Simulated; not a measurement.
# Cu4Sn5Sm2, PBE: a self-consistent calculation at fixed positions

Program: an electronic-structure code (development build), plane waves with its own PAW datasets. The cell is strained, with displaced atoms. It was generated, and needn't be a real material.

## Input

Lengths are in Å, energies in eV and positions fractional. Keys for the starting density, mixing and convergence are left out.

```yaml
crystal:
  lattice:
    - [-0.061686, 4.495184, -0.126971]
    - [4.467549, -0.061686, 0.039429]
    - [2.091375, 2.575984, -12.380512]
  atoms:
    - { symbol: Cu, position: [0.373446, 0.441351, 0.115899] }
    - { symbol: Sn, position: [0.149823, 0.15758, 0.70814] }
    - { symbol: Cu, position: [0.570034, 0.53951, 0.905929] }
    - { symbol: Sm, position: [0.652802, 0.68315, 0.65022] }
    - { symbol: Sm, position: [0.05076, 0.036444, 0.989914] }
    - { symbol: Sn, position: [0.215715, 0.76167, 0.432584] }
    - { symbol: Sn, position: [0.852539, 0.323349, 0.438236] }
    - { symbol: Sn, position: [0.411212, 0.92462, 0.191667] }
    - { symbol: Sn, position: [0.921027, 0.424485, 0.216735] }
    - { symbol: Cu, position: [0.027974, 0.580245, 0.825144] }
    - { symbol: Cu, position: [0.62903, 0.119843, 0.801591] }
kpoints:
  mp_grid: { grid: [4, 4, 2], shift: [0.5, 0.5, 0.5] }
magnetization:
  spin_polarized: false
scf:
  occupations: { method: fermi_dirac }
  lower_state_search: "off"
hamiltonian:
  pseudopotentials: { kind: paw }
  xc: pbe
basis:
  ecutwfc: 420
```

## Result

- Free energy: -73101.2767 eV per cell, -6645.5706 eV per atom (its zero depends on the PAW datasets)
- Energy extrapolated to zero smearing: -73100.4284 eV per cell
- Valence electrons: 178
- k-points at the start of the run: 16
- Spin: not polarised

Electrons near each atom are the smooth valence density's integral over a sphere (radii in Å: Cu 1.40, Sn 1.40, Sm 1.40). The spheres may overlap, only waves up to 11 Å⁻¹ are summed, and the values aren't ionic charges.

| Atom | Electrons |
|---|---|
| Cu 1 | 19.07 |
| Sn 2 | 12.47 |
| Cu 3 | 18.73 |
| Sm 4 | 13.72 |
| Sm 5 | 13.64 |
| Sn 6 | 12.33 |
| Sn 7 | 12.38 |
| Sn 8 | 12.42 |
| Sn 9 | 12.53 |
| Cu 10 | 18.81 |
| Cu 11 | 18.71 |

Long-wave Fourier components of the smooth valence density, as the integral over the cell of the density times exp(-iG·r), in electrons:

| h k l | d, Å | Re | Im |
|---|---|---|---|
| 0 0 1 | 12.320 | 29.5 | 22.3 |
| 0 0 2 | 6.160 | -20.4 | 11.2 |
| 1 0 1 | 4.461 | -34.7 | -6.46 |
| 0 1 0 | 4.407 | -25.7 | -5.15 |
| 0 1 1 | 4.381 | -12.2 | -3.42 |
| 1 0 0 | 4.372 | -2.37 | -0.79 |
| 0 0 3 | 4.107 | -35.7 | -17.0 |
| 1 0 2 | 4.037 | -14.0 | 9.38 |
| 0 1 -1 | 3.951 | -8.70 | -11.2 |
| 0 1 2 | 3.896 | -6.54 | 1.72 |
| 1 0 -1 | 3.848 | 7.23 | -6.74 |
| 1 0 3 | 3.417 | -9.88 | -9.42 |
| 0 1 -2 | 3.337 | 0.70 | 12.8 |
| 0 1 3 | 3.282 | 5.18 | -5.80 |

This state isn't known to be the ground state. Spin polarisation was switched off, and a magnetic state may lie much lower.
